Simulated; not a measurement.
# TiF3, r2SCAN +U with spin-orbit coupling: a self-consistent calculation at fixed positions

Program: an electronic-structure code (development build), plane waves with its own PAW datasets. The cell is a known structure type with other elements put in, at an estimated volume, with no exact symmetry. It was generated, and needn't be a real material.

## Input

Lengths are in Å, energies in eV and positions fractional. Keys for the starting density, mixing and convergence are left out.

```yaml
crystal:
  lattice:
    - [3.95514078, 0.0, 0.0]
    - [0.0, 3.95514078, 0.0]
    - [0.0, 0.0, 3.95514078]
  atoms:
    - { symbol: Ti, position: [0.995316805, 0.006924062, 0.998098895] }
    - { symbol: F, position: [0.467293601, 0.021489125, 0.977891997] }
    - { symbol: F, position: [0.988644734, 0.504885918, 0.988866036] }
    - { symbol: F, position: [0.993318449, 0.001727242, 0.518815232] }
kpoints:
  mp_grid: { grid: [5, 5, 5], shift: [0.5, 0.5, 0.5] }
magnetization:
  noncollinear: true
  spin_orbit: true
scf:
  occupations: { method: gaussian, width: 0.0993 }
hamiltonian:
  pseudopotentials: { kind: paw_fr }
  xc: r2scan
  hubbard:
    projectors: all-electron-ortho-atomic
    sites: [{ species: Ti, l: d, u: 3.59, j: 0.78 }]
basis:
  ecutwfc: 500
```

## Result

- Free energy: -4935.9651 eV per cell, -1233.9913 eV per atom (its zero depends on the PAW datasets)
- Energy extrapolated to zero smearing: -4935.9591 eV per cell
- Valence electrons: 33
- k-points at the start of the run: 63
- Spin: spinor wavefunctions, with every site's spin moment under 0.01 μB

Electrons near each atom are the smooth valence density's integral over a sphere (radii in Å: Ti 1.40, F 0.96). The spheres may overlap, only waves up to 11 Å⁻¹ are summed, and the values aren't ionic charges.

| Atom | Electrons |
|---|---|
| Ti 1 | 11.49 |
| F 2 | 6.80 |
| F 3 | 6.79 |
| F 4 | 6.79 |

Eigenvalues of the Hubbard occupation matrices (spin and orbital together):

- Ti 1 3d: 0.09 0.09 0.09 0.09 0.16 0.16 0.16 0.16 0.55 0.55

Long-wave Fourier components of the smooth valence density, as the integral over the cell of the density times exp(-iG·r), in electrons:

| h k l | d, Å | Re | Im |
|---|---|---|---|
| 0 0 1 | 3.955 | 14.5 | 2.14 |
| 0 1 0 | 3.955 | 14.5 | -1.08 |
| 1 0 0 | 3.955 | 14.7 | -0.33 |
| 0 1 1 | 2.797 | 1.48 | 0.29 |
| 0 1 -1 | 2.797 | 1.29 | -1.86 |
| 1 0 1 | 2.797 | 1.72 | -0.37 |
| 1 0 -1 | 2.797 | 1.53 | -1.10 |
| 1 1 0 | 2.797 | 1.46 | -0.54 |
| 1 -1 0 | 2.797 | 1.75 | -1.56 |
| 1 1 1 | 2.284 | -7.92 | -1.07 |
| 1 1 -1 | 2.284 | -8.00 | -0.41 |
| 1 -1 1 | 2.284 | -7.49 | -2.11 |
| 1 -1 -1 | 2.284 | -7.91 | -1.53 |
| 0 0 2 | 1.978 | 16.4 | 0.80 |

A later search on this cell and these settings reached a lower state, so the state above isn't the ground state.
